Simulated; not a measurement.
# Pr2Ir2AlC, PBE: a self-consistent calculation at fixed positions

Program: an electronic-structure code (development build), plane waves with its own PAW datasets. The cell is a known structure type with other elements put in, then strained and with its atoms displaced. It was generated, and needn't be a real material.

## Input

Lengths are in Å, energies in eV and positions fractional. Keys for the starting density, mixing and convergence are left out.

```yaml
crystal:
  lattice:
    - [-2.085938, 2.987726, 4.437428]
    - [4.184217, 0.011679, -0.002313]
    - [2.103234, 2.952254, -4.404825]
  atoms:
    - { symbol: Pr, position: [0.179728, 0.699436, 0.800583] }
    - { symbol: Pr, position: [0.831437, 0.311405, 0.215753] }
    - { symbol: Ir, position: [0.313939, 0.059839, 0.303421] }
    - { symbol: Ir, position: [0.73264, 0.964661, 0.714185] }
    - { symbol: Al, position: [0.520045, 0.492741, 0.471786] }
    - { symbol: C, position: [0.016918, 0.989737, 0.024511] }
kpoints:
  mp_grid: { grid: [4, 5, 4], shift: [0.5, 0.5, 0.0] }
magnetization:
  spin_polarized: true
scf:
  occupations: { method: fermi_dirac }
hamiltonian:
  pseudopotentials: { kind: paw }
  xc: pbe
basis:
  ecutwfc: 420
```

## Result

- Free energy: -38529.1330 eV per cell, -6421.5222 eV per atom (its zero depends on the PAW datasets)
- Energy extrapolated to zero smearing: -38528.9337 eV per cell
- Valence electrons: 67
- k-points at the start of the run: 40
- Spin: collinear
- Total spin moment of the cell: about 4.7 μB

Electrons near each atom are the smooth valence density's integral over a sphere (radii in Å: Pr 1.40, Ir 1.40, Al 1.40, C 1.06). The spheres may overlap, only waves up to 11 Å⁻¹ are summed, and the values aren't ionic charges. The spin moments are the program's own, from other spheres that don't overlap.

| Atom | Electrons | Spin moment, μB |
|---|---|---|
| Pr 1 | 10.54 | 2.03 |
| Pr 2 | 10.57 | 2.01 |
| Ir 3 | 16.94 | -0.01 |
| Ir 4 | 16.71 | -0.02 |
| Al 5 | 3.13 | 0.00 |
| C 6 | 4.58 | 0.00 |

Long-wave Fourier components of the smooth valence density, as its integral over the cell times exp(-iG·r), in electrons:

| h k l | d, Å | Re | Im |
|---|---|---|---|
| 1 0 0 | 4.955 | 3.12 | 0.60 |
| 0 0 1 | 4.905 | -1.26 | -0.65 |
| 1 0 -1 | 4.420 | 18.3 | -2.93 |
| 1 -1 -1 | 3.784 | 19.0 | -0.23 |
| 0 1 0 | 3.780 | 19.6 | -1.50 |
| 0 1 1 | 3.430 | -22.2 | 2.78 |
| 1 -1 0 | 3.412 | -8.71 | -0.70 |
| 1 0 1 | 2.970 | -3.08 | 1.94 |
| 1 1 0 | 2.717 | -0.20 | 1.57 |
| 2 -1 -1 | 2.710 | 9.90 | -0.57 |
| 1 -1 -2 | 2.703 | -0.22 | 0.46 |
| 0 1 -1 | 2.691 | 10.5 | 0.57 |
| 2 0 -1 | 2.651 | -10.7 | 1.04 |
| 1 0 -2 | 2.628 | -11.1 | 0.19 |

This state isn't known to be the ground state. An open f shell has many self-consistent states, and a run often ends in a higher one.
